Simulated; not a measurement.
# Se4Yb2, r2SCAN: a self-consistent calculation at fixed positions

Program: an electronic-structure code (development build), plane waves with its own PAW datasets. The cell is a known structure type with other elements put in, then strained and with its atoms displaced. It was generated, and needn't be a real material.

## Input

Lengths are in Å, energies in eV and positions fractional. Keys for the starting density, mixing and convergence are left out.

```yaml
crystal:
  lattice:
    - [4.027902, -0.057188, -0.001622]
    - [-0.057188, 4.041208, 0.026671]
    - [-0.003271, 0.053779, 8.307702]
  atoms:
    - { symbol: Se, position: [0.02066, 0.93994, 0.983184] }
    - { symbol: Se, position: [0.492019, 0.558691, 0.019654] }
    - { symbol: Se, position: [0.518729, 0.032344, 0.655824] }
    - { symbol: Se, position: [0.015627, 0.478023, 0.368614] }
    - { symbol: Yb, position: [0.487381, 0.036405, 0.268404] }
    - { symbol: Yb, position: [0.953945, 0.50749, 0.766503] }
kpoints:
  mp_grid: { grid: [5, 5, 2], shift: [0.0, 0.5, 0.5] }
magnetization:
  spin_polarized: false
scf:
  occupations: { method: fermi_dirac }
  lower_state_search: standard
hamiltonian:
  pseudopotentials: { kind: paw }
  xc: r2scan
basis:
  ecutwfc: 500
```

## Result

- Free energy: -49531.9541 eV per cell, -8255.3257 eV per atom (its zero depends on the PAW datasets)
- Energy extrapolated to zero smearing: -49531.8043 eV per cell
- Valence electrons: 112
- k-points at the start of the run: 25
- Spin: not polarised

Electrons near each atom are the smooth valence density's integral over a sphere (radii in Å: Se 1.40, Yb 1.40). The spheres may overlap, only waves up to 11 Å⁻¹ are summed, and the values aren't ionic charges.

| Atom | Electrons |
|---|---|
| Se 1 | 15.17 |
| Se 2 | 15.14 |
| Se 3 | 15.06 |
| Se 4 | 15.07 |
| Yb 5 | 21.98 |
| Yb 6 | 22.12 |

Long-wave Fourier components of the smooth valence density, as its integral over the cell times exp(-iG·r), in electrons:

| h k l | d, Å | Re | Im |
|---|---|---|---|
| 0 0 1 | 8.307 | 10.9 | 1.22 |
| 0 0 2 | 4.154 | -18.4 | 8.84 |
| 0 1 0 | 4.040 | -0.70 | 1.48 |
| 1 0 0 | 4.027 | -0.76 | 1.90 |
| 0 1 1 | 3.652 | -6.49 | -2.22 |
| 1 0 -1 | 3.624 | 10.9 | -20.3 |
| 1 0 1 | 3.623 | -6.23 | 17.5 |
| 0 1 -1 | 3.614 | 1.66 | 25.9 |
| 0 1 2 | 2.915 | -2.35 | -4.28 |
| 1 -1 0 | 2.893 | -32.3 | -9.45 |
| 1 0 -2 | 2.892 | 1.99 | -30.3 |
| 1 0 2 | 2.890 | 5.40 | 19.3 |
| 0 1 -2 | 2.877 | -2.84 | 26.7 |
| 1 1 0 | 2.812 | -31.1 | 0.73 |

This state isn't known to be the ground state.
